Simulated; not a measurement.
# InTiNi2, PBE: a self-consistent calculation at fixed positions

Program: an electronic-structure code (development build), plane waves with its own PAW datasets. The cell is a known structure type with other elements put in, then strained and with its atoms displaced. It was generated, and needn't be a real material.

## Input

Lengths are in Å, energies in eV and positions fractional. Keys for the starting density, mixing and convergence are left out.

```yaml
crystal:
  lattice:
    - [0.037108, 3.120682, 3.031297]
    - [3.088998, 0.060117, 3.008288]
    - [3.116804, 3.125479, 0.032311]
  atoms:
    - { symbol: In, position: [0.014819, 0.989809, 0.988395] }
    - { symbol: Ti, position: [0.487922, 0.483104, 0.536607] }
    - { symbol: Ni, position: [0.25334, 0.258449, 0.231561] }
    - { symbol: Ni, position: [0.758724, 0.738734, 0.753774] }
kpoints:
  mp_grid: { grid: [5, 5, 5], shift: [0.5, 0.0, 0.5] }
magnetization:
  spin_polarized: true
  magnetic_field: 110.28
scf:
  occupations: { method: fermi_dirac }
hamiltonian:
  pseudopotentials: { kind: paw }
  xc: pbe
basis:
  ecutwfc: 420
```

## Result

- Free energy: -19778.2624 eV per cell, -4944.5656 eV per atom (its zero depends on the PAW datasets)
- Energy extrapolated to zero smearing: -19778.2115 eV per cell
- Valence electrons: 61
- k-points at the start of the run: 63
- Spin: collinear
- Total spin moment of the cell: about 0.0 μB

Electrons near each atom are the smooth valence density's integral over a sphere (radii in Å: In 1.40, Ti 1.40, Ni 1.38). The spheres may overlap, only waves up to 11 Å⁻¹ are summed, and the values aren't ionic charges. The spin moments are the program's own, from other spheres that don't overlap.

| Atom | Electrons | Spin moment, μB |
|---|---|---|
| In 1 | 11.83 | 0.00 |
| Ti 2 | 10.96 | 0.01 |
| Ni 3 | 17.76 | 0.01 |
| Ni 4 | 17.75 | 0.01 |

Long-wave Fourier components of the smooth valence density, as the integral over the cell of the density times exp(-iG·r), in electrons:

| h k l | d, Å | Re | Im |
|---|---|---|---|
| 1 1 1 | 3.582 | -0.28 | 0.77 |
| 0 0 1 | 3.532 | 2.69 | 2.61 |
| 1 0 0 | 3.526 | 0.92 | -1.45 |
| 0 1 0 | 3.490 | -1.35 | -0.34 |
| 1 0 1 | 3.092 | -12.4 | -1.55 |
| 0 1 1 | 3.084 | -12.5 | -1.40 |
| 1 1 0 | 3.003 | -12.5 | 1.92 |
| 1 1 2 | 2.207 | 33.0 | 0.58 |
| 2 1 1 | 2.174 | 32.9 | -0.58 |
| 1 -1 0 | 2.161 | 32.6 | -2.01 |
| 1 2 1 | 2.155 | 32.6 | 1.44 |
| 1 0 -1 | 2.149 | 32.1 | -1.15 |
| 0 1 -1 | 2.135 | 31.9 | 0.84 |
| 2 1 2 | 1.880 | 2.19 | 1.05 |

This state isn't known to be the ground state.
